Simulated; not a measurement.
# CuCl2Ca2O2, PBE: a self-consistent calculation at fixed positions

Program: an electronic-structure code (development build), plane waves with its own PAW datasets. The cell is a slab in vacuum. It was generated, and needn't be a real material.

## Input

Lengths are in Å, energies in eV and positions fractional. Keys for the starting density, mixing and convergence are left out.

```yaml
crystal:
  lattice:
    - [3.825136, 0.0, 0.0]
    - [0.206468, 3.988376, 0.0]
    - [0.0, 0.0, 23.17556221]
  atoms:
    - { symbol: Cu, position: [0.557997, 0.57308, 0.37327249], spin: 1.0 }
    - { symbol: Cl, position: [0.555109, 0.537911, 0.48585407] }
    - { symbol: Cl, position: [0.051185, 0.05603, 0.57596356] }
    - { symbol: Ca, position: [0.506882, 0.538356, 0.63323436] }
    - { symbol: Ca, position: [0.028854, 0.036408, 0.44225576] }
    - { symbol: O, position: [0.549111, 0.057664, 0.36706787] }
    - { symbol: O, position: [0.073316, 0.542741, 0.36676564] }
kpoints:
  mp_grid: { grid: [5, 5, 1], shift: [0.0, 0.5, 0.0] }
magnetization:
  spin_polarized: true
scf:
  occupations: { method: gaussian, width: 0.0797 }
hamiltonian:
  pseudopotentials: { kind: paw }
  xc: pbe
efield:
  axis: 3
  dipole_correction: true
basis:
  ecutwfc: 420
```

## Result

- Free energy: -13556.3358 eV per cell, -1936.6194 eV per atom (its zero depends on the PAW datasets)
- Energy extrapolated to zero smearing: -13556.3294 eV per cell
- Valence electrons: 65
- k-points at the start of the run: 13
- Spin: collinear
- Total spin moment of the cell: about 0.8 μB

Electrons near each atom are the smooth valence density's integral over a sphere (radii in Å: Cu 1.40, Cl 1.28, Ca 1.40, O 0.95). The spheres may overlap, only waves up to 11 Å⁻¹ are summed, and the values aren't ionic charges. The spin moments are the program's own, from other spheres that don't overlap.

| Atom | Electrons | Spin moment, μB |
|---|---|---|
| Cu 1 | 18.96 | 0.17 |
| Cl 2 | 6.27 | 0.00 |
| Cl 3 | 6.21 | 0.00 |
| Ca 4 | 8.25 | 0.00 |
| Ca 5 | 8.41 | 0.00 |
| O 6 | 5.49 | 0.27 |
| O 7 | 5.51 | 0.30 |

Long-wave Fourier components of the smooth valence density, as its integral over the cell times exp(-iG·r), in electrons:

| h k l | d, Å | Re | Im |
|---|---|---|---|
| 0 0 1 | 23.176 | -50.0 | -16.1 |
| 0 0 2 | 11.588 | 14.8 | 23.0 |
| 0 0 3 | 7.725 | 18.5 | -17.2 |
| 0 0 4 | 5.794 | -31.6 | 3.16 |
| 0 0 5 | 4.635 | 21.1 | 9.51 |
| 0 1 0 | 3.988 | -14.4 | 6.12 |
| 0 1 1 | 3.931 | 12.7 | 1.65 |
| 0 1 -1 | 3.931 | 5.04 | -9.46 |
| 0 0 6 | 3.863 | 1.65 | -12.5 |
| 1 0 0 | 3.820 | -14.8 | 4.07 |
| 0 1 2 | 3.771 | -1.65 | -9.09 |
| 0 1 -2 | 3.771 | 9.22 | 6.69 |
| 1 0 1 | 3.769 | 12.8 | 3.20 |
| 1 0 -1 | 3.769 | 5.49 | -8.74 |

This state isn't known to be the ground state.
